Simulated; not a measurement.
# Hf2CrO4, r2SCAN: a self-consistent calculation at fixed positions

Program: an electronic-structure code (development build), plane waves with its own PAW datasets. The cell is a known structure type with other elements put in, at an estimated volume. It was generated, and needn't be a real material.

## Input

Lengths are in Å, energies in eV and positions fractional. Keys for the starting density, mixing and convergence are left out.

```yaml
crystal:
  lattice:
    - [0.0, 3.52039075, 0.0]
    - [3.52039075, 0.0, 0.0]
    - [1.76019487, 1.76019487, -5.80408855]
  atoms:
    - { symbol: Hf, position: [0.14684, 0.14684, 0.70632] }
    - { symbol: Hf, position: [0.85316, 0.85316, 0.29368] }
    - { symbol: Cr, position: [0.5, 0.5, 0.0] }
    - { symbol: O, position: [0.5, 0.0, 0.0] }
    - { symbol: O, position: [0.0, 0.5, 0.0] }
    - { symbol: O, position: [0.3381, 0.3381, 0.3238] }
    - { symbol: O, position: [0.6619, 0.6619, 0.6762] }
kpoints:
  mp_grid: { grid: [5, 5, 3], shift: [0.0, 0.0, 0.0] }
magnetization:
  spin_polarized: false
scf:
  occupations: { method: tetrahedron }
  lower_state_search: "off"
hamiltonian:
  pseudopotentials: { kind: paw }
  xc: r2scan
basis:
  ecutwfc: 500
```

## Result

- Free energy: -37125.4160 eV per cell, -5303.6309 eV per atom (its zero depends on the PAW datasets)
- Valence electrons: 90
- k-points at the start of the run: 24
- Spin: not polarised

Electrons near each atom are the smooth valence density's integral over a sphere (radii in Å: Hf 1.40, Cr 1.40, O 0.95). The spheres may overlap, only waves up to 11 Å⁻¹ are summed, and the values aren't ionic charges.

| Atom | Electrons |
|---|---|
| Hf 1 | 23.86 |
| Hf 2 | 23.86 |
| Cr 3 | 16.69 |
| O 4 | 5.99 |
| O 5 | 5.99 |
| O 6 | 5.77 |
| O 7 | 5.77 |

Long-wave Fourier components of the smooth valence density, as its integral over the cell times exp(-iG·r), in electrons:

| h k l | d, Å | Re | Im |
|---|---|---|---|
| 0 0 1 | 5.804 | 6.06 | 0.00 |
| 0 1 0 | 3.369 | 7.29 | 0.00 |
| 1 0 0 | 3.369 | 7.29 | 0.00 |
| 0 1 1 | 3.369 | 7.29 | 0.00 |
| 1 0 1 | 3.369 | 7.29 | 0.00 |
| 0 0 2 | 2.902 | -16.2 | 0.00 |
| 0 1 2 | 2.604 | -29.7 | 0.00 |
| 0 1 -1 | 2.604 | -29.7 | 0.00 |
| 1 0 2 | 2.604 | -29.7 | 0.00 |
| 1 0 -1 | 2.604 | -29.7 | 0.00 |
| 1 -1 0 | 2.489 | 38.3 | 0.00 |
| 1 1 1 | 2.489 | 38.2 | 0.00 |
| 1 -1 1 | 2.288 | -10.3 | 0.00 |
| 1 -1 -1 | 2.288 | -10.3 | 0.00 |

This state isn't known to be the ground state.
